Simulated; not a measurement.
# ZnSe, PBE: a self-consistent calculation at fixed positions

Program: an electronic-structure code (development build), plane waves with its own PAW datasets. The cell is a known structure type with other elements put in, then strained and with its atoms displaced. It was generated, and needn't be a real material.

## Input

Lengths are in Å, energies in eV and positions fractional. Keys for the starting density, mixing and convergence are left out.

```yaml
crystal:
  lattice:
    - [-0.081996, 2.83678, 2.887292]
    - [2.785655, -0.009403, 2.814699]
    - [2.823886, 2.802419, -0.047635]
  atoms:
    - { symbol: Zn, position: [0.001336, 0.954729, 0.973842] }
    - { symbol: Se, position: [0.178368, 0.29345, 0.192559] }
kpoints:
  mp_grid: { grid: [5, 6, 5], shift: [0.0, 0.5, 0.5] }
magnetization:
  spin_polarized: false
scf:
  occupations: { method: fermi_dirac }
  lower_state_search: "off"
hamiltonian:
  pseudopotentials: { kind: paw }
  xc: pbe
basis:
  ecutwfc: 420
```

## Result

- Free energy: -8789.0781 eV per cell, -4394.5391 eV per atom (its zero depends on the PAW datasets)
- Energy extrapolated to zero smearing: -8789.0781 eV per cell
- Valence electrons: 28
- k-points at the start of the run: 75
- Spin: not polarised

Electrons near each atom are the smooth valence density's integral over a sphere (radii in Å: Zn 1.40, Se 1.40). The spheres may overlap, only waves up to 11 Å⁻¹ are summed, and the values aren't ionic charges.

| Atom | Electrons |
|---|---|
| Zn 1 | 11.42 |
| Se 2 | 15.22 |

Long-wave Fourier components of the smooth valence density, as its integral over the cell times exp(-iG·r), in electrons:

| h k l | d, Å | Re | Im |
|---|---|---|---|
| 1 0 0 | 3.361 | 14.0 | -10.6 |
| 0 0 1 | 3.307 | 12.8 | -9.40 |
| 0 1 0 | 3.250 | 5.28 | -8.61 |
| 1 1 1 | 3.235 | 2.03 | 13.6 |
| 1 1 0 | 2.873 | -2.54 | 0.38 |
| 0 1 1 | 2.844 | -3.13 | 2.63 |
| 1 0 1 | 2.824 | 0.84 | -6.35 |
| 1 0 -1 | 2.065 | 14.5 | -0.43 |
| 2 1 1 | 2.022 | 10.2 | 9.24 |
| 1 -1 0 | 2.019 | 12.1 | 3.27 |
| 0 1 -1 | 2.006 | 12.6 | -3.80 |
| 1 1 2 | 1.989 | 10.1 | 9.65 |
| 1 2 1 | 1.980 | 12.1 | 6.21 |
| 2 1 0 | 1.755 | 1.55 | 6.95 |

This state isn't known to be the ground state.
